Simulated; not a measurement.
# Tl2La2, PBE: a self-consistent calculation at fixed positions

Program: an electronic-structure code (development build), plane waves with its own PAW datasets. The cell is strained, with displaced atoms. It was generated, and needn't be a real material.

## Input

Lengths are in Å, energies in eV and positions fractional. Keys for the starting density, mixing and convergence are left out.

```yaml
crystal:
  lattice:
    - [3.993972, -0.027237, -3.952053]
    - [-0.028393, 3.999827, -0.001156]
    - [3.934181, -0.029549, 3.892262]
  atoms:
    - { symbol: Tl, position: [0.02884, 0.485974, 0.521785] }
    - { symbol: Tl, position: [0.512853, 0.466981, 0.941955] }
    - { symbol: La, position: [0.066698, 0.945326, 0.965531] }
    - { symbol: La, position: [0.509399, 0.965092, 0.434846] }
kpoints:
  mp_grid: { grid: [3, 5, 3], shift: [0.0, 0.5, 0.0] }
magnetization:
  spin_polarized: false
scf:
  occupations: { method: fermi_dirac }
  lower_state_search: "off"
hamiltonian:
  pseudopotentials: { kind: paw }
  xc: pbe
basis:
  ecutwfc: 420
```

## Result

- Free energy: -35389.7839 eV per cell, -8847.4460 eV per atom (its zero depends on the PAW datasets)
- Energy extrapolated to zero smearing: -35389.7235 eV per cell
- Valence electrons: 48
- k-points at the start of the run: 23
- Spin: not polarised

Electrons near each atom are the smooth valence density's integral over a sphere (radii in Å: Tl 1.40, La 1.40). The spheres may overlap, only waves up to 11 Å⁻¹ are summed, and the values aren't ionic charges.

| Atom | Electrons |
|---|---|
| Tl 1 | 11.39 |
| Tl 2 | 11.39 |
| La 3 | 8.25 |
| La 4 | 8.21 |

Long-wave Fourier components of the smooth valence density, as its integral over the cell times exp(-iG·r), in electrons:

| h k l | d, Å | Re | Im |
|---|---|---|---|
| 1 0 0 | 5.618 | -0.80 | -3.82 |
| 0 0 1 | 5.534 | -0.12 | 3.82 |
| 0 1 0 | 3.999 | -6.34 | 0.67 |
| 1 0 1 | 3.963 | -5.74 | 1.14 |
| 1 0 -1 | 3.922 | -6.98 | -1.89 |
| 1 -1 0 | 3.273 | -1.15 | -2.04 |
| 0 1 -1 | 3.258 | -0.04 | 4.22 |
| 1 1 0 | 3.244 | 0.02 | 0.58 |
| 0 1 1 | 3.225 | 1.32 | -4.60 |
| 1 -1 1 | 2.836 | 18.9 | -3.45 |
| 2 0 0 | 2.809 | 18.1 | -6.31 |
| 1 1 -1 | 2.801 | 19.2 | -3.08 |
| 1 -1 -1 | 2.799 | 16.0 | -9.77 |
| 1 1 1 | 2.795 | 18.1 | 3.90 |

This state isn't known to be the ground state.
